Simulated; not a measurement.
# In4Br4Si10Ba5, a composed functional: a self-consistent calculation at fixed positions

Program: an electronic-structure code (development build), plane waves with its own PAW datasets. The cell is a stack of two films. It was generated, and needn't be a real material.

## Input

Lengths are in Å, energies in eV and positions fractional. Keys for the starting density, mixing and convergence are left out.

```yaml
crystal:
  lattice:
    - [5.746105, -0.006646, -0.09765]
    - [0.76545, -4.256379, -0.090817]
    - [-0.473318, 0.5019, 27.218985]
  atoms:
    - { symbol: In, position: [0.223135, 0.477179, 0.046998] }
    - { symbol: In, position: [0.213176, 0.480374, 0.235665] }
    - { symbol: In, position: [0.755892, 0.719161, 0.14299] }
    - { symbol: In, position: [0.756777, 0.697239, 0.340205] }
    - { symbol: Br, position: [0.674167, 0.266428, 0.046404] }
    - { symbol: Br, position: [0.67098, 0.26023, 0.240448] }
    - { symbol: Br, position: [0.318988, 0.936608, 0.143178] }
    - { symbol: Br, position: [0.321263, 0.933699, 0.337075] }
    - { symbol: Si, position: [0.254968, 0.722842, 0.446843] }
    - { symbol: Si, position: [0.256236, 0.218847, 0.565714] }
    - { symbol: Si, position: [0.261658, 0.736179, 0.68545] }
    - { symbol: Si, position: [0.260378, 0.218811, 0.806854] }
    - { symbol: Si, position: [0.251948, 0.744688, 0.923143] }
    - { symbol: Si, position: [0.247124, 0.2539, 0.490563] }
    - { symbol: Si, position: [0.261564, 0.699229, 0.605472] }
    - { symbol: Si, position: [0.238305, 0.261145, 0.728916] }
    - { symbol: Si, position: [0.234654, 0.74184, 0.846704] }
    - { symbol: Si, position: [0.245523, 0.244481, 0.965806] }
    - { symbol: Ba, position: [0.748908, 0.264604, 0.408502] }
    - { symbol: Ba, position: [0.750428, 0.726507, 0.529295] }
    - { symbol: Ba, position: [0.764399, 0.245297, 0.644557] }
    - { symbol: Ba, position: [0.755175, 0.731277, 0.767142] }
    - { symbol: Ba, position: [0.761979, 0.24366, 0.885502] }
kpoints:
  mp_grid: { grid: [3, 4, 1], shift: [0.5, 0.0, 0.5] }
magnetization:
  spin_polarized: false
scf:
  occupations: { method: fermi_dirac }
  lower_state_search: "off"
hamiltonian:
  pseudopotentials: { kind: paw }
  xc:
    exchange: { pbe: { weight: 1.0, kappa: 0.52, mu: 0.2408 } }
    correlation: { pbe: { weight: 1.0, beta: 0.0365 } }
basis:
  ecutwfc: 420
```

## Result

- Free energy: -69946.2115 eV per cell, -3041.1396 eV per atom (its zero depends on the PAW datasets)
- Energy extrapolated to zero smearing: -69946.0446 eV per cell
- Valence electrons: 170
- k-points at the start of the run: 7
- Spin: not polarised

Electrons near each atom are the smooth valence density's integral over a sphere (radii in Å: In 1.40, Br 1.40, Si 1.40, Ba 1.40). The spheres may overlap, only waves up to 11 Å⁻¹ are summed, and the values aren't ionic charges.

| Atom | Electrons |
|---|---|
| In 1 | 11.50 |
| In 2 | 11.31 |
| In 3 | 11.36 |
| In 4 | 11.59 |
| Br 5 | 6.07 |
| Br 6 | 6.07 |
| Br 7 | 6.11 |
| Br 8 | 6.10 |
| Si 9 | 3.14 |
| Si 10 | 3.65 |
| Si 11 | 3.46 |
| Si 12 | 3.55 |
| Si 13 | 3.54 |
| Si 14 | 3.60 |
| Si 15 | 3.54 |
| Si 16 | 3.50 |
| Si 17 | 3.60 |
| Si 18 | 3.29 |
| Ba 19 | 7.50 |
| Ba 20 | 7.41 |
| Ba 21 | 7.41 |
| Ba 22 | 7.41 |
| Ba 23 | 7.38 |

Long-wave Fourier components of the smooth valence density, as its integral over the cell times exp(-iG·r), in electrons:

| h k l | d, Å | Re | Im |
|---|---|---|---|
| 0 0 1 | 27.193 | 1.37 | -17.7 |
| 0 0 2 | 13.597 | -7.94 | -4.54 |
| 0 0 3 | 9.064 | -0.30 | -4.60 |
| 0 0 4 | 6.798 | -7.53 | -9.43 |
| 1 0 0 | 5.653 | -3.32 | 6.89 |
| 1 0 -1 | 5.565 | -1.91 | -17.1 |
| 1 0 1 | 5.504 | 1.50 | -8.39 |
| 0 0 5 | 5.439 | -0.20 | 0.00 |
| 1 0 -2 | 5.271 | 7.49 | -5.61 |
| 1 0 2 | 5.170 | -6.60 | -4.17 |
| 1 0 -3 | 4.856 | -8.61 | -3.94 |
| 1 0 3 | 4.739 | 6.96 | -1.00 |
| 0 0 6 | 4.532 | 1.37 | -14.0 |
| 1 0 -4 | 4.406 | 1.89 | -23.7 |

This state isn't known to be the ground state.
